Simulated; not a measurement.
# HBa2YO6, r2SCAN: a self-consistent calculation at fixed positions

Program: an electronic-structure code (development build), plane waves with its own PAW datasets. The cell is a known structure type with other elements put in, then strained and with its atoms displaced. It was generated, and needn't be a real material.

## Input

Lengths are in Å, energies in eV and positions fractional. Keys for the starting density, mixing and convergence are left out.

```yaml
crystal:
  lattice:
    - [0.049173, 4.18288, 4.128898]
    - [4.196632, -0.029616, 4.207687]
    - [4.122296, 4.187334, 0.044719]
  atoms:
    - { symbol: H, position: [0.006201, 0.008846, 0.979089] }
    - { symbol: Ba, position: [0.254977, 0.245962, 0.255174] }
    - { symbol: Ba, position: [0.74409, 0.747305, 0.748912] }
    - { symbol: "Y", position: [0.473118, 0.515014, 0.512164] }
    - { symbol: O, position: [0.788985, 0.19534, 0.212067] }
    - { symbol: O, position: [0.213442, 0.785512, 0.212467] }
    - { symbol: O, position: [0.221615, 0.769669, 0.778438] }
    - { symbol: O, position: [0.781389, 0.215351, 0.779073] }
    - { symbol: O, position: [0.229752, 0.207073, 0.777766] }
    - { symbol: O, position: [0.761176, 0.780984, 0.22881] }
kpoints:
  mp_grid: { grid: [4, 4, 4], shift: [0.0, 0.5, 0.0] }
magnetization:
  spin_polarized: false
scf:
  occupations: { method: fermi_dirac }
  lower_state_search: "off"
hamiltonian:
  pseudopotentials: { kind: paw }
  xc: r2scan
basis:
  ecutwfc: 500
```

## Result

- Free energy: -19214.0851 eV per cell, -1921.4085 eV per atom (its zero depends on the PAW datasets)
- Energy extrapolated to zero smearing: -19213.8514 eV per cell
- Valence electrons: 68
- k-points at the start of the run: 32
- Spin: not polarised

Electrons near each atom are the smooth valence density's integral over a sphere (radii in Å: H 0.66, Ba 1.40, Y 1.40, O 0.95). The spheres may overlap, only waves up to 11 Å⁻¹ are summed, and the values aren't ionic charges.

| Atom | Electrons |
|---|---|
| H 1 | 0.33 |
| Ba 2 | 7.35 |
| Ba 3 | 7.35 |
| Y 4 | 9.04 |
| O 5 | 5.40 |
| O 6 | 5.46 |
| O 7 | 5.53 |
| O 8 | 5.45 |
| O 9 | 5.48 |
| O 10 | 5.46 |

Long-wave Fourier components of the smooth valence density, as its integral over the cell times exp(-iG·r), in electrons:

| h k l | d, Å | Re | Im |
|---|---|---|---|
| 0 1 0 | 4.874 | 0.39 | 1.12 |
| 1 1 1 | 4.829 | 0.11 | 0.56 |
| 0 0 1 | 4.758 | -1.10 | 0.85 |
| 1 0 0 | 4.752 | -1.70 | -1.39 |
| 1 0 1 | 4.200 | 8.14 | 0.46 |
| 1 1 0 | 4.144 | 7.78 | 0.49 |
| 0 1 1 | 4.133 | 8.26 | -2.12 |
| 1 2 1 | 2.971 | 5.23 | -2.34 |
| 0 1 -1 | 2.962 | 4.79 | 0.51 |
| 1 -1 0 | 2.955 | 4.84 | 2.14 |
| 2 1 1 | 2.938 | 4.28 | 0.51 |
| 1 1 2 | 2.937 | 4.89 | -1.73 |
| 1 0 -1 | 2.884 | 3.93 | 1.23 |
| 1 -1 1 | 2.543 | -4.85 | -1.23 |

This state isn't known to be the ground state.
